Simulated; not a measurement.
# Ta2Ni4, r2SCAN: a self-consistent calculation at fixed positions

Program: an electronic-structure code (development build), plane waves with its own PAW datasets. The cell is a known structure type with other elements put in, then strained and with its atoms displaced. It was generated, and needn't be a real material.

## Input

Lengths are in Å, energies in eV and positions fractional. Keys for the starting density, mixing and convergence are left out.

```yaml
crystal:
  lattice:
    - [0.034976, 4.430058, -0.027955]
    - [3.904911, -2.184318, 0.050081]
    - [-0.040765, 0.027715, -4.362777]
  atoms:
    - { symbol: Ta, position: [0.204844, 0.995604, 0.735206] }
    - { symbol: Ta, position: [0.775731, 0.005012, 0.25049] }
    - { symbol: Ni, position: [0.876408, 0.336358, 0.762843] }
    - { symbol: Ni, position: [0.1143, 0.665158, 0.258869] }
    - { symbol: Ni, position: [0.46278, 0.335921, 0.250499] }
    - { symbol: Ni, position: [0.5535, 0.67404, 0.733177] }
kpoints:
  mp_grid: { grid: [5, 5, 4], shift: [0.0, 0.5, 0.5] }
magnetization:
  spin_polarized: false
scf:
  occupations: { method: fermi_dirac }
  lower_state_search: "off"
hamiltonian:
  pseudopotentials: { kind: paw }
  xc: r2scan
basis:
  ecutwfc: 500
```

## Result

- Free energy: -43271.4674 eV per cell, -7211.9112 eV per atom (its zero depends on the PAW datasets)
- Energy extrapolated to zero smearing: -43271.4187 eV per cell
- Valence electrons: 98
- k-points at the start of the run: 50
- Spin: not polarised

Electrons near each atom are the smooth valence density's integral over a sphere (radii in Å: Ta 1.40, Ni 1.38). The spheres may overlap, only waves up to 11 Å⁻¹ are summed, and the values aren't ionic charges.

| Atom | Electrons |
|---|---|
| Ta 1 | 11.47 |
| Ta 2 | 11.48 |
| Ni 3 | 18.12 |
| Ni 4 | 18.13 |
| Ni 5 | 18.10 |
| Ni 6 | 18.12 |

Long-wave Fourier components of the smooth valence density, as the integral over the cell of the density times exp(-iG·r), in electrons:

| h k l | d, Å | Re | Im |
|---|---|---|---|
| 0 0 1 | 4.362 | -2.20 | -0.15 |
| 0 1 0 | 3.921 | -13.3 | 0.50 |
| 1 0 0 | 3.883 | -3.10 | 2.37 |
| 1 -1 0 | 3.831 | -4.23 | -1.21 |
| 0 1 -1 | 2.944 | 0.63 | -3.49 |
| 1 -1 1 | 2.908 | -15.6 | 0.98 |
| 1 0 1 | 2.903 | -12.1 | 2.00 |
| 1 0 -1 | 2.897 | 15.0 | 0.68 |
| 0 1 1 | 2.889 | -0.86 | -2.17 |
| 1 -1 -1 | 2.850 | 12.6 | -0.73 |
| 1 1 0 | 2.267 | 12.0 | -0.15 |
| 1 -2 0 | 2.236 | 13.1 | 0.37 |
| 2 -1 0 | 2.215 | -47.8 | -0.79 |
| 0 0 2 | 2.181 | -52.4 | 0.05 |

This state isn't known to be the ground state. Spin polarisation was switched off, and a magnetic state may lie much lower.
